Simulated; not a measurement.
# ScB2Ni3, LDA: a self-consistent calculation at fixed positions

Program: an electronic-structure code (development build), plane waves with its own PAW datasets. The cell is a known structure type with other elements put in, then strained and with its atoms displaced. It was generated, and needn't be a real material.

## Input

Lengths are in Å, energies in eV and positions fractional. Keys for the starting density, mixing and convergence are left out.

```yaml
crystal:
  lattice:
    - [4.956451, -0.014269, -0.039489]
    - [-2.490582, 4.183478, -0.039816]
    - [-0.024332, -0.042376, 2.950747]
  atoms:
    - { symbol: Sc, position: [0.015046, 0.032816, 0.992632] }
    - { symbol: B, position: [0.345247, 0.648452, 0.031472] }
    - { symbol: B, position: [0.62794, 0.321356, 0.000504] }
    - { symbol: Ni, position: [0.496901, 0.029051, 0.448282] }
    - { symbol: Ni, position: [0.494589, 0.495939, 0.507821] }
    - { symbol: Ni, position: [0.982547, 0.508917, 0.526346] }
kpoints:
  mp_grid: { grid: [4, 4, 6], shift: [0.0, 0.0, 0.0] }
magnetization:
  spin_polarized: false
scf:
  occupations: { method: gaussian, width: 0.1174 }
  lower_state_search: "off"
hamiltonian:
  pseudopotentials: { kind: paw }
  xc: lda
basis:
  ecutwfc: 420
```

## Result

- Free energy: -19711.2899 eV per cell, -3285.2150 eV per atom (its zero depends on the PAW datasets)
- Energy extrapolated to zero smearing: -19711.2747 eV per cell
- Valence electrons: 71
- k-points at the start of the run: 52
- Spin: not polarised

Electrons near each atom are the smooth valence density's integral over a sphere (radii in Å: Sc 1.40, B 1.15, Ni 1.38). The spheres may overlap, only waves up to 11 Å⁻¹ are summed, and the values aren't ionic charges.

| Atom | Electrons |
|---|---|
| Sc 1 | 9.68 |
| B 2 | 3.08 |
| B 3 | 3.38 |
| Ni 4 | 18.64 |
| Ni 5 | 18.76 |
| Ni 6 | 18.29 |

Long-wave Fourier components of the smooth valence density, as its integral over the cell times exp(-iG·r), in electrons:

| h k l | d, Å | Re | Im |
|---|---|---|---|
| 1 -1 0 | 4.273 | -8.35 | -4.65 |
| 1 0 0 | 4.250 | -10.1 | -0.12 |
| 0 1 0 | 4.175 | -9.90 | -4.21 |
| 0 0 1 | 2.950 | -30.7 | -1.45 |
| 2 -1 0 | 2.478 | -5.10 | -0.96 |
| 1 0 -1 | 2.456 | 16.2 | -6.93 |
| 0 1 -1 | 2.442 | 17.5 | 6.64 |
| 1 -2 0 | 2.433 | -4.90 | -0.32 |
| 1 -1 1 | 2.428 | 15.1 | 7.44 |
| 1 -1 -1 | 2.427 | 15.7 | 1.98 |
| 1 1 0 | 2.420 | -5.35 | 0.87 |
| 1 0 1 | 2.391 | 15.1 | 4.36 |
| 0 1 1 | 2.377 | 16.0 | -5.44 |
| 2 -2 0 | 2.137 | 34.8 | 9.14 |

This state isn't known to be the ground state.
